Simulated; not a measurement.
# O2SNd2, HSE06: a self-consistent calculation at fixed positions

Program: an electronic-structure code (development build), plane waves with its own PAW datasets. The cell matches entry 4124662 of the Crystallography Open Database, at 1.000 times its volume per atom.

## Input

Lengths are in Å, energies in eV and positions fractional. Keys for the starting density, mixing and convergence are left out.

```yaml
crystal:
  lattice:
    - [3.945569, 0.0, 0.0]
    - [-1.972785, 3.416967, 0.0]
    - [0.0, 0.0, 6.789259]
  atoms:
    - { symbol: O, position: [0.3333, 0.6667, 0.64], spin: 0.0 }
    - { symbol: O, position: [0.6667, 0.3333, 0.36], spin: 0.0 }
    - { symbol: S, position: [0.0, 0.0, 0.0], spin: 0.0 }
    - { symbol: Nd, position: [0.3333, 0.6667, 0.29], spin: 3.0 }
    - { symbol: Nd, position: [0.6667, 0.3333, 0.71], spin: -3.0 }
kpoints:
  mp_grid: { grid: [5, 5, 3], shift: [0, 0, 0] }
magnetization:
  spin_polarized: true
scf:
  occupations: { method: fermi_dirac }
hamiltonian:
  pseudopotentials: { kind: paw }
  xc: hse06
basis:
  ecutwfc: 420
```

## Result

- Free energy: -16715.9263 eV per cell, -3343.1853 eV per atom (its zero depends on the PAW datasets)
- Energy extrapolated to zero smearing: -16715.9263 eV per cell
- Valence electrons: 46
- k-points at the start of the run: 24
- Spin: collinear
- Total spin moment of the cell: about 0.0 μB

Electrons near each atom are the smooth valence density's integral over a sphere (radii in Å: O 0.95, S 1.32, Nd 1.40). The spheres may overlap, only waves up to 11 Å⁻¹ are summed, and the values aren't ionic charges. The spin moments are the program's own, from other spheres that don't overlap.

| Atom | Electrons | Spin moment, μB |
|---|---|---|
| O 1 | 5.75 | 0.01 |
| O 2 | 5.75 | -0.01 |
| S 3 | 5.41 | 0.00 |
| Nd 4 | 11.50 | 2.89 |
| Nd 5 | 11.50 | -2.89 |

Long-wave Fourier components of the smooth valence density, as its integral over the cell times exp(-iG·r), in electrons:

| h k l | d, Å | Re | Im |
|---|---|---|---|
| 0 0 1 | 6.789 | -7.82 | 0.00 |
| 0 1 0 | 3.417 | -9.30 | 0.00 |
| 1 0 0 | 3.417 | -9.30 | 0.00 |
| 1 -1 0 | 3.417 | -9.31 | 0.00 |
| 0 0 2 | 3.395 | -11.7 | 0.00 |
| 0 1 1 | 3.052 | 12.5 | 0.00 |
| 0 1 -1 | 3.052 | 2.52 | 0.00 |
| 1 0 1 | 3.052 | 2.52 | 0.00 |
| 1 0 -1 | 3.052 | 12.5 | 0.00 |
| 1 -1 1 | 3.052 | 12.5 | 0.00 |
| 1 -1 -1 | 3.052 | 2.52 | 0.00 |
| 0 1 2 | 2.408 | 8.95 | 0.00 |
| 0 1 -2 | 2.408 | 3.88 | 0.00 |
| 1 0 2 | 2.408 | 3.88 | 0.00 |

This state isn't known to be the ground state. A hybrid can settle in a wrong state on a partly filled d or f shell, so these values are doubtful.
